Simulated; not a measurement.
# Cl2Pt2, revPBE0: a self-consistent calculation at fixed positions

Program: an electronic-structure code (development build), plane waves with its own PAW datasets. The cell is a known structure type with other elements put in, then strained and with its atoms displaced. It was generated, and needn't be a real material.

## Input

Lengths are in Å, energies in eV and positions fractional. Keys for the starting density, mixing and convergence are left out.

```yaml
crystal:
  lattice:
    - [3.878775, 0.02802, -0.030507]
    - [-1.915121, 3.328789, 0.006511]
    - [-0.049508, -0.016382, 6.213786]
  atoms:
    - { symbol: Cl, position: [0.353056, 0.700005, 0.997588] }
    - { symbol: Cl, position: [0.638801, 0.352179, 0.489183] }
    - { symbol: Pt, position: [0.386833, 0.705534, 0.383858] }
    - { symbol: Pt, position: [0.676835, 0.322336, 0.890777] }
kpoints:
  mp_grid: { grid: [3, 3, 2], shift: [0, 0, 0] }
magnetization:
  spin_polarized: false
scf:
  occupations: { method: fermi_dirac, width: 0.1019 }
hamiltonian:
  pseudopotentials: { kind: paw }
  xc: revpbe0
basis:
  ecutwfc: 420
```

## Result

The hybrid ran on the mesh above. Its free energy and density were then corrected to a 5×5×3 mesh, by adding the change that a revPBE run showed between the two meshes.

- Free energy: -27220.4365 eV per cell, -6805.1091 eV per atom (its zero depends on the PAW datasets)
- Valence electrons: 50
- k-points at the start of the run: 10
- Spin: not polarised

Electrons near each atom are the smooth valence density's integral over a sphere (radii in Å: Cl 1.28, Pt 1.40). The spheres may overlap, only waves up to 11 Å⁻¹ are summed, and the values aren't ionic charges.

| Atom | Electrons |
|---|---|
| Cl 1 | 6.57 |
| Cl 2 | 6.63 |
| Pt 3 | 17.24 |
| Pt 4 | 17.13 |

Long-wave Fourier components of the smooth valence density, as its integral over the cell times exp(-iG·r), in electrons:

| h k l | d, Å | Re | Im |
|---|---|---|---|
| 0 0 1 | 6.213 | 0.46 | -0.82 |
| 1 0 0 | 3.376 | -19.4 | 2.88 |
| 0 1 0 | 3.342 | -12.0 | 1.27 |
| 1 -1 0 | 3.334 | -15.3 | 0.83 |
| 0 0 2 | 3.107 | 10.6 | 22.8 |
| 1 0 -1 | 2.987 | 13.1 | 4.97 |
| 1 -1 -1 | 2.951 | -14.5 | -6.72 |
| 0 1 -1 | 2.950 | -13.3 | -8.50 |
| 1 0 1 | 2.946 | -7.94 | 9.96 |
| 0 1 1 | 2.937 | 12.3 | -10.2 |
| 1 -1 1 | 2.924 | 8.69 | -9.03 |
| 1 0 -2 | 2.305 | -1.86 | 10.5 |
| 1 -1 -2 | 2.285 | -2.13 | 7.39 |
| 0 1 -2 | 2.281 | -2.41 | 5.52 |

This state isn't known to be the ground state.
